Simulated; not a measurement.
# CHf, a composed functional: a self-consistent calculation at fixed positions

Program: an electronic-structure code (development build), plane waves with its own PAW datasets. The cell is a known structure type with other elements put in, then strained and with its atoms displaced. It was generated, and needn't be a real material.

## Input

Lengths are in Å, energies in eV and positions fractional. Keys for the starting density, mixing and convergence are left out.

```yaml
crystal:
  lattice:
    - [0.005772, 2.45492, 2.474629]
    - [2.474335, 0.014565, 2.465835]
    - [2.48996, 2.461752, -0.001061]
  atoms:
    - { symbol: C, position: [0.075962, 0.929926, 0.045805] }
    - { symbol: Hf, position: [0.423959, 0.429851, 0.615782] }
kpoints:
  mp_grid: { grid: [6, 6, 6], shift: [0.5, 0.0, 0.0] }
magnetization:
  spin_polarized: false
scf:
  occupations: { method: fermi_dirac }
  lower_state_search: "off"
hamiltonian:
  pseudopotentials: { kind: paw }
  xc: { exchange: r2scan, correlation: pbesol }
basis:
  ecutwfc: 500
```

## Result

- Free energy: -15999.1135 eV per cell, -7999.5567 eV per atom (its zero depends on the PAW datasets)
- Energy extrapolated to zero smearing: -15999.1135 eV per cell
- Valence electrons: 30
- k-points at the start of the run: 108
- Spin: not polarised

Electrons near each atom are the smooth valence density's integral over a sphere (radii in Å: C 1.06, Hf 1.40). The spheres may overlap, only waves up to 11 Å⁻¹ are summed, and the values aren't ionic charges.

| Atom | Electrons |
|---|---|
| C 1 | 3.84 |
| Hf 2 | 23.98 |

Long-wave Fourier components of the smooth valence density, as its integral over the cell times exp(-iG·r), in electrons:

| h k l | d, Å | Re | Im |
|---|---|---|---|
| 0 0 1 | 2.858 | -10.3 | 10.5 |
| 1 1 1 | 2.856 | -14.3 | -3.96 |
| 1 0 0 | 2.847 | -12.8 | -8.85 |
| 0 1 0 | 2.834 | -13.0 | -6.12 |
| 0 1 1 | 2.479 | 16.4 | -3.95 |
| 1 1 0 | 2.471 | 11.0 | 11.8 |
| 1 0 1 | 2.451 | 15.8 | -5.02 |
| 1 0 -1 | 1.754 | 4.42 | 9.38 |
| 1 1 2 | 1.751 | 9.38 | -5.65 |
| 1 2 1 | 1.747 | 8.91 | 6.04 |
| 2 1 1 | 1.743 | 8.46 | 5.72 |
| 0 1 -1 | 1.737 | 4.48 | 9.70 |
| 1 -1 0 | 1.736 | 10.5 | -0.23 |
| 0 1 2 | 1.498 | -3.79 | 6.64 |

This state isn't known to be the ground state.
